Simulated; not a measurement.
# Fe2Se2, PBE +U: a self-consistent calculation at fixed positions

Program: an electronic-structure code (development build), plane waves with its own PAW datasets. The cell is a known structure type with other elements put in, at an estimated volume. It was generated, and needn't be a real material.

## Input

Lengths are in Å, energies in eV and positions fractional. Keys for the starting density, mixing and convergence are left out.

```yaml
crystal:
  lattice:
    - [5.47958491, 2.73979245, 2.73979245]
    - [2.73979245, 5.47958491, 2.73979245]
    - [2.73979245, 2.73979245, 5.47958491]
  symmetry: { detect: false, time_reversal: true }
  atoms:
    - { symbol: Fe, position: [0.0, 0.0, 0.0], spin: 4.0 }
    - { symbol: Fe, position: [0.5, 0.5, 0.5], spin: -4.0 }
    - { symbol: Se, position: [0.25, 0.25, 0.25] }
    - { symbol: Se, position: [0.75, 0.75, 0.75] }
kpoints:
  mp_grid: { grid: [5, 5, 5], shift: [0.0, 0.0, 0.0] }
magnetization:
  spin_polarized: true
scf:
  occupations: { method: fermi_dirac, width: 0.0836 }
hamiltonian:
  pseudopotentials: { kind: paw }
  xc: pbe
  hubbard:
    projectors: all-electron-ortho-atomic
    sites: [{ species: Fe, l: d, u_eff: 2.35 }]
basis:
  ecutwfc: 420
```

## Result

- Free energy: -19897.2081 eV per cell, -4974.3020 eV per atom (its zero depends on the PAW datasets)
- Energy extrapolated to zero smearing: -19897.2077 eV per cell
- Valence electrons: 64
- k-points at the start of the run: 63
- Spin: collinear
- Total spin moment of the cell: about 0.0 μB

Electrons near each atom are the smooth valence density's integral over a sphere (radii in Å: Fe 1.40, Se 1.40). The spheres may overlap, only waves up to 11 Å⁻¹ are summed, and the values aren't ionic charges. The spin moments are the program's own, from other spheres that don't overlap.

| Atom | Electrons | Spin moment, μB |
|---|---|---|
| Fe 1 | 14.91 | 3.45 |
| Fe 2 | 14.91 | -3.45 |
| Se 3 | 15.08 | 0.00 |
| Se 4 | 15.08 | 0.00 |

Long-wave Fourier components of the smooth valence density, as the integral over the cell of the density times exp(-iG·r), in electrons:

| h k l | d, Å | Re | Im |
|---|---|---|---|
| 0 0 1 | 3.304 | -0.08 | 0.00 |
| 0 1 0 | 3.304 | 0.08 | 0.00 |
| 1 0 1 | 3.164 | 0.69 | 0.00 |
| 1 1 0 | 3.164 | 0.69 | 0.00 |
| 0 1 1 | 3.164 | 0.76 | 0.00 |
| 2 2 2 | 3.164 | 0.64 | 0.00 |
| 2 1 1 | 2.740 | 41.8 | 0.00 |
| 1 2 1 | 2.740 | 41.9 | 0.00 |
| 1 1 2 | 2.740 | 41.9 | 0.00 |
| 2 1 2 | 2.514 | 0.08 | 0.00 |
| 2 2 1 | 2.514 | -0.08 | 0.00 |
| 2 3 2 | 2.109 | 0.11 | 0.00 |
| 2 2 3 | 2.109 | -0.12 | 0.00 |
| 1 0 -1 | 1.937 | 31.6 | 0.00 |

This state isn't known to be the ground state.
